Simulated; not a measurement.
# YBr6LiMo2, a composed functional: a self-consistent calculation at fixed positions

Program: an electronic-structure code (development build), plane waves with its own PAW datasets. The cell is a known structure type with other elements put in, at an estimated volume. It was generated, and needn't be a real material.

## Input

Lengths are in Å, energies in eV and positions fractional. Keys for the starting density, mixing and convergence are left out.

```yaml
crystal:
  lattice:
    - [0.0, 5.04551716, 5.04551716]
    - [5.04551716, 0.0, 5.04551716]
    - [5.04551716, 5.04551716, 0.0]
  atoms:
    - { symbol: "Y", position: [0.0, 0.0, 0.0] }
    - { symbol: Br, position: [0.74954, 0.25046, 0.25046] }
    - { symbol: Br, position: [0.25046, 0.74954, 0.25046] }
    - { symbol: Br, position: [0.25046, 0.74954, 0.74954] }
    - { symbol: Br, position: [0.74954, 0.25046, 0.74954] }
    - { symbol: Br, position: [0.25046, 0.25046, 0.74954] }
    - { symbol: Br, position: [0.74954, 0.74954, 0.25046] }
    - { symbol: Li, position: [0.5, 0.5, 0.5] }
    - { symbol: Mo, position: [0.25, 0.25, 0.25] }
    - { symbol: Mo, position: [0.75, 0.75, 0.75] }
kpoints:
  mp_grid: { grid: [3, 3, 3], shift: [0.0, 0.0, 0.0] }
magnetization:
  spin_polarized: false
scf:
  occupations: { method: fermi_dirac }
  lower_state_search: "off"
hamiltonian:
  pseudopotentials: { kind: paw }
  xc: { exchange: r2scan, correlation: pbe }
basis:
  ecutwfc: 500
```

## Result

- Free energy: -30750.5071 eV per cell, -3075.0507 eV per atom (its zero depends on the PAW datasets)
- Energy extrapolated to zero smearing: -30750.3243 eV per cell
- Valence electrons: 84
- k-points at the start of the run: 4
- Spin: not polarised

Electrons near each atom are the smooth valence density's integral over a sphere (radii in Å: Y 1.40, Br 1.40, Li 1.40, Mo 1.40). The spheres may overlap, only waves up to 11 Å⁻¹ are summed, and the values aren't ionic charges.

| Atom | Electrons |
|---|---|
| Y 1 | 9.30 |
| Br 2 | 6.24 |
| Br 3 | 6.24 |
| Br 4 | 6.24 |
| Br 5 | 6.24 |
| Br 6 | 6.24 |
| Br 7 | 6.24 |
| Li 8 | 2.94 |
| Mo 9 | 12.07 |
| Mo 10 | 12.07 |

Long-wave Fourier components of the smooth valence density, as its integral over the cell times exp(-iG·r), in electrons:

| h k l | d, Å | Re | Im |
|---|---|---|---|
| 0 0 1 | 5.826 | 6.06 | 0.00 |
| 0 1 0 | 5.826 | 6.06 | 0.00 |
| 1 0 0 | 5.826 | 6.06 | 0.00 |
| 1 1 1 | 5.826 | 6.06 | 0.00 |
| 0 1 1 | 5.045 | -1.28 | 0.00 |
| 1 0 1 | 5.045 | -1.28 | 0.00 |
| 1 1 0 | 5.045 | -1.28 | 0.00 |
| 0 1 -1 | 3.568 | 18.5 | 0.00 |
| 1 0 -1 | 3.568 | 18.5 | 0.00 |
| 1 1 2 | 3.568 | 18.5 | 0.00 |
| 1 2 1 | 3.568 | 18.5 | 0.00 |
| 1 -1 0 | 3.568 | 18.5 | 0.00 |
| 2 1 1 | 3.568 | 18.5 | 0.00 |
| 0 1 2 | 3.043 | 3.50 | 0.00 |

This state isn't known to be the ground state.
